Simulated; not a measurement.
# Na5SCoO2, a composed functional: a self-consistent calculation at fixed positions

Program: an electronic-structure code (development build), plane waves with its own PAW datasets. The cell is strained, with displaced atoms. It was generated, and needn't be a real material.

## Input

Lengths are in Å, energies in eV and positions fractional. Keys for the starting density, mixing and convergence are left out.

```yaml
crystal:
  lattice:
    - [4.663084, 0.001851, -0.020315]
    - [0.001851, 4.653751, 0.078505]
    - [-0.035594, 0.137546, 8.079009]
  atoms:
    - { symbol: Na, position: [0.007463, 0.985543, 0.485817] }
    - { symbol: S, position: [0.513217, 0.463058, 0.476218] }
    - { symbol: Na, position: [0.07821, 0.49924, 0.255112] }
    - { symbol: Na, position: [0.515689, 0.949711, 0.252714] }
    - { symbol: Na, position: [0.965044, 0.495604, 0.738994] }
    - { symbol: Na, position: [0.522707, 0.960109, 0.760168] }
    - { symbol: Co, position: [0.928561, 0.938104, 0.026862] }
    - { symbol: O, position: [0.00041, 0.01928, 0.237472] }
    - { symbol: O, position: [0.010041, 0.952392, 0.793401] }
kpoints:
  mp_grid: { grid: [4, 4, 3], shift: [0.5, 0.0, 0.0] }
magnetization:
  spin_polarized: false
scf:
  occupations: { method: methfessel_paxton, width: 0.0122 }
  lower_state_search: "off"
hamiltonian:
  pseudopotentials: { kind: paw }
  xc:
    exchange: { pbe: { weight: 1.0, kappa: 1.216, mu: 0.1759 } }
    correlation: pbe
basis:
  ecutwfc: 420
```

## Result

- Free energy: -14549.8931 eV per cell, -1616.6548 eV per atom (its zero depends on the PAW datasets)
- Energy extrapolated to zero smearing: -14549.8932 eV per cell
- Valence electrons: 80
- k-points at the start of the run: 24
- Spin: not polarised

Electrons near each atom are the smooth valence density's integral over a sphere (radii in Å: Na 1.40, S 1.32, Co 1.39, O 0.95). The spheres may overlap, only waves up to 11 Å⁻¹ are summed, and the values aren't ionic charges.

| Atom | Electrons |
|---|---|
| Na 1 | 8.49 |
| S 2 | 5.25 |
| Na 3 | 8.39 |
| Na 4 | 8.40 |
| Na 5 | 8.35 |
| Na 6 | 8.32 |
| Co 7 | 16.94 |
| O 8 | 5.67 |
| O 9 | 5.58 |

Long-wave Fourier components of the smooth valence density, as its integral over the cell times exp(-iG·r), in electrons:

| h k l | d, Å | Re | Im |
|---|---|---|---|
| 0 0 1 | 8.075 | 3.69 | -4.56 |
| 1 0 0 | 4.663 | 26.5 | 6.05 |
| 0 1 0 | 4.652 | 27.0 | 10.3 |
| 0 1 1 | 4.091 | 11.8 | 3.63 |
| 1 0 -1 | 4.053 | 14.1 | 7.75 |
| 0 0 2 | 4.038 | -14.5 | 0.31 |
| 1 0 1 | 4.023 | 6.00 | 4.48 |
| 0 1 -1 | 3.973 | 12.9 | 8.47 |
| 1 1 0 | 3.295 | 1.74 | 10.3 |
| 1 -1 0 | 3.292 | 6.52 | 5.13 |
| 0 1 2 | 3.102 | 7.87 | 0.03 |
| 1 -1 -1 | 3.081 | -1.64 | 6.47 |
| 1 1 1 | 3.070 | 4.88 | 5.48 |
| 1 0 -2 | 3.066 | 4.77 | 8.86 |

This state isn't known to be the ground state.
